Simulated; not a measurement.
# Rb3Al6, a composed functional: a self-consistent calculation at fixed positions

Program: an electronic-structure code (development build), plane waves with its own PAW datasets. The cell is a known structure type with other elements put in, at an estimated volume. It was generated, and needn't be a real material.

## Input

Lengths are in Å, energies in eV and positions fractional. Keys for the starting density, mixing and convergence are left out.

```yaml
crystal:
  lattice:
    - [5.647361, 0.0, 0.0]
    - [-2.82368, 4.890763, 0.0]
    - [0.0, 0.0, 7.866554]
  atoms:
    - { symbol: Rb, position: [0.5, 0.5, 0.1667] }
    - { symbol: Rb, position: [0.0, 0.5, 0.83337] }
    - { symbol: Rb, position: [0.5, 0.0, 0.50003] }
    - { symbol: Al, position: [0.8382, 0.1618, 0.1667] }
    - { symbol: Al, position: [0.6764, 0.8382, 0.83337] }
    - { symbol: Al, position: [0.8382, 0.6764, 0.50003] }
    - { symbol: Al, position: [0.1618, 0.8382, 0.1667] }
    - { symbol: Al, position: [0.3236, 0.1618, 0.83337] }
    - { symbol: Al, position: [0.1618, 0.3236, 0.50003] }
kpoints:
  mp_grid: { grid: [2, 2, 1], shift: [0, 0, 0] }
magnetization:
  spin_polarized: false
scf:
  occupations: { method: fermi_dirac, width: 0.0106 }
hamiltonian:
  pseudopotentials: { kind: paw }
  xc: { preset: r2scan0, exx: 0.266 }
basis:
  ecutwfc: 500
```

## Result

The hybrid ran on the mesh above. Its free energy and density were then corrected to a 4×4×3 mesh, by adding the change that an r2SCAN run showed between the two meshes.

- Free energy: -13065.4445 eV per cell, -1451.7161 eV per atom (its zero depends on the PAW datasets)
- Valence electrons: 45
- k-points at the start of the run: 2
- Spin: not polarised

Electrons near each atom are the smooth valence density's integral over a sphere (radii in Å: Rb 1.40, Al 1.40). The spheres may overlap, only waves up to 11 Å⁻¹ are summed, and the values aren't ionic charges.

| Atom | Electrons |
|---|---|
| Rb 1 | 7.62 |
| Rb 2 | 7.62 |
| Rb 3 | 7.62 |
| Al 4 | 1.83 |
| Al 5 | 1.83 |
| Al 6 | 1.83 |
| Al 7 | 1.83 |
| Al 8 | 1.83 |
| Al 9 | 1.83 |

Long-wave Fourier components of the smooth valence density, as its integral over the cell times exp(-iG·r), in electrons:

| h k l | d, Å | Re | Im |
|---|---|---|---|
| 0 1 0 | 4.891 | -4.49 | 0.00 |
| 1 0 0 | 4.891 | -4.49 | 0.00 |
| 1 -1 0 | 4.891 | -4.49 | 0.00 |
| 0 1 1 | 4.154 | -8.84 | 0.00 |
| 0 1 -1 | 4.154 | -8.84 | 0.00 |
| 1 0 1 | 4.154 | 4.43 | 7.66 |
| 1 0 -1 | 4.154 | 4.43 | -7.66 |
| 1 -1 1 | 4.154 | 4.42 | -7.66 |
| 1 -1 -1 | 4.154 | 4.42 | 7.66 |
| 0 1 2 | 3.065 | 7.50 | 0.00 |
| 0 1 -2 | 3.065 | 7.50 | 0.00 |
| 1 0 2 | 3.065 | -3.75 | 6.50 |
| 1 0 -2 | 3.065 | -3.75 | -6.50 |
| 1 -1 2 | 3.065 | -3.75 | -6.49 |

A later search on this cell and these settings reached a state 16 meV per atom lower, so the state above isn't the ground state.
